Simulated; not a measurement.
# PtDy2Ga4Al6, a composed functional: a self-consistent calculation at fixed positions

Program: an electronic-structure code (development build), plane waves with its own PAW datasets. The cell is a known structure type with other elements put in, at an estimated volume. It was generated, and needn't be a real material.

## Input

Lengths are in Å, energies in eV and positions fractional. Keys for the starting density, mixing and convergence are left out.

```yaml
crystal:
  lattice:
    - [2.099402, 3.636268, 0.0]
    - [-2.099402, 3.636268, 0.0]
    - [0.0, -2.424179, 17.078093]
  atoms:
    - { symbol: Pt, position: [0.0, 0.0, 0.0] }
    - { symbol: Dy, position: [0.43376, 0.43386, 0.30138] }
    - { symbol: Dy, position: [0.56624, 0.56614, 0.69862] }
    - { symbol: Ga, position: [0.13494, 0.13494, 0.40482] }
    - { symbol: Ga, position: [0.86506, 0.86506, 0.59518] }
    - { symbol: Ga, position: [0.73418, 0.73408, 0.20244] }
    - { symbol: Ga, position: [0.26582, 0.26592, 0.79756] }
    - { symbol: Al, position: [0.81488, 0.81478, 0.44454] }
    - { symbol: Al, position: [0.18512, 0.18522, 0.55546] }
    - { symbol: Al, position: [0.68186, 0.68176, 0.04548] }
    - { symbol: Al, position: [0.31814, 0.31824, 0.95452] }
    - { symbol: Al, position: [0.0499, 0.0499, 0.1497] }
    - { symbol: Al, position: [0.9501, 0.9501, 0.8503] }
kpoints:
  mp_grid: { grid: [5, 5, 1], shift: [0.0, 0.0, 0.0] }
magnetization:
  spin_polarized: false
scf:
  occupations: { method: fermi_dirac }
  lower_state_search: standard
hamiltonian:
  pseudopotentials: { kind: paw }
  xc: { exchange: r2scan, correlation: pbesol }
basis:
  ecutwfc: 500
```

## Result

- Free energy: -52242.4525 eV per cell, -4018.6502 eV per atom (its zero depends on the PAW datasets)
- Energy extrapolated to zero smearing: -52242.1331 eV per cell
- Valence electrons: 128
- k-points at the start of the run: 13
- Spin: not polarised

Electrons near each atom are the smooth valence density's integral over a sphere (radii in Å: Pt 1.40, Dy 1.40, Ga 1.40, Al 1.40). The spheres may overlap, only waves up to 11 Å⁻¹ are summed, and the values aren't ionic charges.

| Atom | Electrons |
|---|---|
| Pt 1 | 17.41 |
| Dy 2 | 17.75 |
| Dy 3 | 17.75 |
| Ga 4 | 12.40 |
| Ga 5 | 12.40 |
| Ga 6 | 12.35 |
| Ga 7 | 12.35 |
| Al 8 | 2.20 |
| Al 9 | 2.20 |
| Al 10 | 2.28 |
| Al 11 | 2.28 |
| Al 12 | 2.16 |
| Al 13 | 2.16 |

Long-wave Fourier components of the smooth valence density, as its integral over the cell times exp(-iG·r), in electrons:

| h k l | d, Å | Re | Im |
|---|---|---|---|
| 0 0 1 | 17.078 | -4.92 | 0.00 |
| 0 0 2 | 8.539 | -17.8 | 0.00 |
| 0 0 3 | 5.693 | 27.7 | 0.00 |
| 0 0 4 | 4.269 | 14.0 | 0.00 |
| 0 1 0 | 3.627 | -0.10 | 0.00 |
| 1 0 0 | 3.627 | -0.08 | 0.00 |
| 1 1 -1 | 3.627 | -0.08 | 0.00 |
| 0 1 -1 | 3.600 | 8.43 | 0.00 |
| 1 0 -1 | 3.600 | 8.44 | 0.00 |
| 1 1 0 | 3.600 | 8.46 | 0.00 |
| 0 1 1 | 3.498 | 9.07 | 0.00 |
| 1 0 1 | 3.498 | 9.06 | 0.00 |
| 1 1 -2 | 3.498 | 9.06 | 0.00 |
| 0 1 -2 | 3.427 | 7.36 | 0.00 |

This state isn't known to be the ground state.
